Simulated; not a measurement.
# Bi2Mg2Ba, HSE06 with spin-orbit coupling: a self-consistent calculation at fixed positions

Program: an electronic-structure code (development build), plane waves with its own PAW datasets. The cell is strained, with displaced atoms. It was generated, and needn't be a real material.

## Input

Lengths are in Å, energies in eV and positions fractional. Keys for the starting density, mixing and convergence are left out.

```yaml
crystal:
  lattice:
    - [2.41361, 4.235795, -0.056827]
    - [-2.39492, 4.225004, 0.056896]
    - [-0.192346, 6.7e-05, 8.235083]
  atoms:
    - { symbol: Bi, position: [0.347683, 0.324738, 0.243074] }
    - { symbol: Bi, position: [0.702817, 0.608263, 0.704776] }
    - { symbol: Mg, position: [0.352488, 0.2912, 0.6382] }
    - { symbol: Mg, position: [0.713243, 0.640973, 0.358763] }
    - { symbol: Ba, position: [0.047752, 0.961004, 0.986891] }
kpoints:
  mp_grid: { grid: [3, 3, 1], shift: [0, 0, 0] }
magnetization:
  noncollinear: true
  spin_orbit: true
scf:
  occupations: { method: cold, width: 0.0164 }
hamiltonian:
  pseudopotentials: { kind: paw_fr }
  xc: hse06
basis:
  ecutwfc: 420
```

## Result

The hybrid ran on the mesh above. Its free energy and density were then corrected to a 4×4×3 mesh, by adding the change that a PBE run showed between the two meshes.

- Free energy: -34630.0193 eV per cell, -6926.0039 eV per atom (its zero depends on the PAW datasets)
- Valence electrons: 60
- k-points at the start of the run: 5
- Spin: spinor wavefunctions, with every site's spin moment under 0.01 μB

Electrons near each atom are the smooth valence density's integral over a sphere (radii in Å: Bi 1.40, Mg 1.40, Ba 1.40). The spheres may overlap, only waves up to 11 Å⁻¹ are summed, and the values aren't ionic charges.

| Atom | Electrons |
|---|---|
| Bi 1 | 13.08 |
| Bi 2 | 13.12 |
| Mg 3 | 8.84 |
| Mg 4 | 8.84 |
| Ba 5 | 7.35 |

Long-wave Fourier components of the smooth valence density, as the integral over the cell of the density times exp(-iG·r), in electrons:

| h k l | d, Å | Re | Im |
|---|---|---|---|
| 0 0 1 | 8.228 | -6.83 | -0.03 |
| 1 1 0 | 4.230 | -13.5 | -0.86 |
| 1 0 0 | 4.186 | -10.7 | 1.28 |
| 0 1 0 | 4.170 | -15.0 | -3.01 |
| 0 0 2 | 4.114 | -17.1 | -5.77 |
| 1 0 -1 | 3.794 | 15.9 | -6.38 |
| 0 1 1 | 3.782 | 6.39 | -0.19 |
| 1 1 1 | 3.763 | 19.8 | 4.11 |
| 1 1 -1 | 3.762 | 3.48 | 1.18 |
| 1 0 1 | 3.671 | 2.79 | -3.99 |
| 0 1 -1 | 3.660 | 14.9 | 0.28 |
| 1 0 -2 | 2.996 | 19.4 | -6.20 |
| 0 1 2 | 2.990 | 3.05 | 5.25 |
| 1 1 2 | 2.950 | 18.6 | 1.84 |

This state isn't known to be the ground state.
